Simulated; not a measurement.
# TeCu2Na2O6H, PBE: a self-consistent calculation at fixed positions

Program: an electronic-structure code (development build), plane waves with its own PAW datasets. The cell is a crystal's, with a point defect. It was generated, and needn't be a real material.

## Input

Lengths are in Å, energies in eV and positions fractional. Keys for the starting density, mixing and convergence are left out.

```yaml
crystal:
  lattice:
    - [2.878463, 4.554129, -0.022916]
    - [2.855309, -4.5389, -0.021924]
    - [2.444953, 0.007003, -5.591345]
  atoms:
    - { symbol: Te, position: [0.015786, 0.031005, 0.034768] }
    - { symbol: Cu, position: [0.724955, 0.404985, 0.974328] }
    - { symbol: Cu, position: [0.280251, 0.652968, 0.003702] }
    - { symbol: Na, position: [0.204202, 0.85711, 0.48814] }
    - { symbol: Na, position: [0.877287, 0.168499, 0.474497] }
    - { symbol: O, position: [0.376535, 0.005094, 0.83069] }
    - { symbol: O, position: [0.965382, 0.605315, 0.236802] }
    - { symbol: O, position: [0.615034, 0.972858, 0.231266] }
    - { symbol: O, position: [0.010296, 0.350502, 0.842038] }
    - { symbol: O, position: [0.712083, 0.763093, 0.817302] }
    - { symbol: O, position: [0.205158, 0.291736, 0.193991] }
    - { symbol: H, position: [0.504813, 0.529769, 0.553669] }
kpoints:
  mp_grid: { grid: [4, 4, 3], shift: [0.5, 0.5, 0.0] }
magnetization:
  spin_polarized: false
scf:
  occupations: { method: fermi_dirac }
  lower_state_search: "off"
hamiltonian:
  pseudopotentials: { kind: paw }
  xc: pbe
basis:
  ecutwfc: 420
```

## Result

- Free energy: -26614.3448 eV per cell, -2217.8621 eV per atom (its zero depends on the PAW datasets)
- Energy extrapolated to zero smearing: -26614.2664 eV per cell
- Valence electrons: 109
- k-points at the start of the run: 24
- Spin: not polarised

Electrons near each atom are the smooth valence density's integral over a sphere (radii in Å: Te 1.40, Cu 1.40, Na 1.40, O 0.95, H 0.66). The spheres may overlap, only waves up to 11 Å⁻¹ are summed, and the values aren't ionic charges.

| Atom | Electrons |
|---|---|
| Te 1 | 14.58 |
| Cu 2 | 18.99 |
| Cu 3 | 19.84 |
| Na 4 | 8.37 |
| Na 5 | 8.79 |
| O 6 | 5.63 |
| O 7 | 5.58 |
| O 8 | 5.58 |
| O 9 | 5.82 |
| O 10 | 5.52 |
| O 11 | 5.77 |
| H 12 | 0.44 |

Long-wave Fourier components of the smooth valence density, as its integral over the cell times exp(-iG·r), in electrons:

| h k l | d, Å | Re | Im |
|---|---|---|---|
| 0 0 1 | 5.572 | 41.4 | -3.76 |
| 1 -1 0 | 4.546 | -15.9 | 4.46 |
| 1 0 0 | 4.546 | 15.9 | -2.21 |
| 0 1 0 | 4.528 | -1.47 | 1.28 |
| 1 0 1 | 4.359 | -4.18 | -7.03 |
| 0 1 1 | 4.342 | -19.4 | -2.05 |
| 1 -1 1 | 3.523 | 1.70 | -1.63 |
| 1 -1 -1 | 3.522 | -6.34 | 0.11 |
| 1 0 -1 | 3.035 | 2.59 | 5.41 |
| 0 1 -1 | 3.030 | -16.6 | 3.62 |
| 1 0 2 | 2.871 | -0.49 | -7.08 |
| 0 1 2 | 2.866 | -4.66 | -2.44 |
| 1 1 1 | 2.860 | 21.5 | -4.83 |
| 0 0 2 | 2.786 | 29.6 | 9.02 |

This state isn't known to be the ground state.
